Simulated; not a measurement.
# Dy2Ga6, r2SCAN: a self-consistent calculation at fixed positions

Program: an electronic-structure code (development build), plane waves with its own PAW datasets. The cell is a known structure type with other elements put in, at an estimated volume. It was generated, and needn't be a real material.

## Input

Lengths are in Å, energies in eV and positions fractional. Keys for the starting density, mixing and convergence are left out.

```yaml
crystal:
  lattice:
    - [4.20538664, 4.20538664, 0.0]
    - [6.30807996, 2.10269332, -4.33750752]
    - [2.10269332, 6.30807996, -4.33750752]
  atoms:
    - { symbol: Dy, position: [0.0, 0.0, 0.0] }
    - { symbol: Dy, position: [0.5, 0.5, 0.5] }
    - { symbol: Ga, position: [0.25, 0.0, 0.5] }
    - { symbol: Ga, position: [0.75, 0.5, 0.0] }
    - { symbol: Ga, position: [0.25, 0.5, 0.0] }
    - { symbol: Ga, position: [0.75, 0.0, 0.5] }
    - { symbol: Ga, position: [0.0, 0.5, 0.5] }
    - { symbol: Ga, position: [0.5, 0.0, 0.0] }
kpoints:
  mp_grid: { grid: [5, 4, 4], shift: [0.0, 0.0, 0.0] }
magnetization:
  spin_polarized: true
scf:
  occupations: { method: gaussian, width: 0.1044 }
hamiltonian:
  pseudopotentials: { kind: paw }
  xc: r2scan
basis:
  ecutwfc: 500
```

## Result

- Free energy: -43981.1837 eV per cell, -5497.6480 eV per atom (its zero depends on the PAW datasets)
- Energy extrapolated to zero smearing: -43981.1661 eV per cell
- Valence electrons: 118
- k-points at the start of the run: 42 (the crystal's symmetry wasn't imposed)
- Spin: collinear
- Total spin moment of the cell: about 9.7 μB

Electrons near each atom are the smooth valence density's integral over a sphere (radii in Å: Dy 1.40, Ga 1.40). The spheres may overlap, only waves up to 11 Å⁻¹ are summed, and the values aren't ionic charges. The spin moments are the program's own, from other spheres that don't overlap.

| Atom | Electrons | Spin moment, μB |
|---|---|---|
| Dy 1 | 17.85 | 4.83 |
| Dy 2 | 17.85 | 4.83 |
| Ga 3 | 12.00 | -0.01 |
| Ga 4 | 12.00 | -0.01 |
| Ga 5 | 12.00 | -0.01 |
| Ga 6 | 12.00 | -0.01 |
| Ga 7 | 11.96 | -0.02 |
| Ga 8 | 11.96 | -0.02 |

Long-wave Fourier components of the smooth valence density, as the integral over the cell of the density times exp(-iG·r), in electrons:

| h k l | d, Å | Re | Im |
|---|---|---|---|
| 0 1 1 | 4.338 | 9.69 | 0.00 |
| 1 0 1 | 3.784 | 8.66 | 0.00 |
| 1 1 0 | 3.784 | 8.66 | 0.00 |
| 1 1 2 | 3.784 | 8.66 | 0.00 |
| 1 2 1 | 3.784 | 8.66 | 0.00 |
| 2 2 2 | 2.974 | 6.66 | 0.00 |
| 0 1 -1 | 2.974 | 6.67 | 0.00 |
| 2 1 1 | 2.453 | 69.3 | 0.00 |
| 2 3 3 | 2.453 | 69.4 | 0.00 |
| 0 0 2 | 2.453 | 69.4 | 0.00 |
| 0 2 0 | 2.453 | 69.4 | 0.00 |
| 1 0 -1 | 2.383 | 4.97 | 0.00 |
| 1 2 3 | 2.383 | 4.97 | 0.00 |
| 1 3 2 | 2.383 | 4.97 | 0.00 |

This state isn't known to be the ground state. An open f shell has many self-consistent states, and a run often ends in a higher one.
